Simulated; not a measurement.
# Rh, PBE: a self-consistent calculation at fixed positions

Program: an electronic-structure code (development build), plane waves with its own PAW datasets. The system is an isolated atom, molecule or cluster in a periodic box.

## Input

Lengths are in Å, energies in eV and positions fractional. Keys for the starting density, mixing and convergence are left out.

```yaml
crystal:
  lattice:
    - [7.407498, 0.0, 0.0]
    - [0.0, 7.738371, 0.0]
    - [0.0, 0.0, 6.714004]
  atoms:
    - { symbol: Rh, position: [0.26952, 0.819856, 0.117243] }
kpoints:
  mp_grid: { grid: [1, 1, 1], shift: [0.0, 0.0, 0.0] }
magnetization:
  spin_polarized: false
scf:
  occupations: { method: fermi_dirac }
  lower_state_search: "off"
hamiltonian:
  pseudopotentials: { kind: paw }
  xc: pbe
basis:
  ecutwfc: 420
```

## Result

- Free energy: -6396.9390 eV per cell, -6396.9390 eV per atom (its zero depends on the PAW datasets)
- Energy extrapolated to zero smearing: -6396.7160 eV per cell
- Valence electrons: 17
- k-points at the start of the run: 1
- Spin: not polarised

Electrons near each atom are the smooth valence density's integral over a sphere (radii in Å: Rh 1.40). The spheres may overlap, only waves up to 11 Å⁻¹ are summed, and the values aren't ionic charges.

| Atom | Electrons |
|---|---|
| Rh 1 | 15.76 |

Long-wave Fourier components of the smooth valence density, as its integral over the cell times exp(-iG·r), in electrons:

| h k l | d, Å | Re | Im |
|---|---|---|---|
| 0 1 0 | 7.738 | 6.68 | 14.2 |
| 1 0 0 | 7.407 | -1.91 | -15.5 |
| 0 0 1 | 6.714 | 11.4 | -10.3 |
| 1 1 0 | 5.351 | 12.3 | -7.73 |
| 1 -1 0 | 5.351 | -13.8 | -4.52 |
| 0 1 1 | 5.071 | 13.2 | 5.50 |
| 0 1 -1 | 5.071 | -4.19 | 13.7 |
| 1 0 1 | 4.975 | -10.7 | -9.26 |
| 1 0 -1 | 4.975 | 8.17 | -11.6 |
| 1 1 1 | 4.185 | 3.57 | -12.8 |
| 1 1 -1 | 4.185 | 13.1 | 2.31 |
| 1 -1 1 | 4.185 | -12.1 | 5.42 |
| 1 -1 -1 | 4.185 | -6.57 | -11.5 |
| 0 2 0 | 3.869 | -8.18 | 9.85 |

This state isn't known to be the ground state.
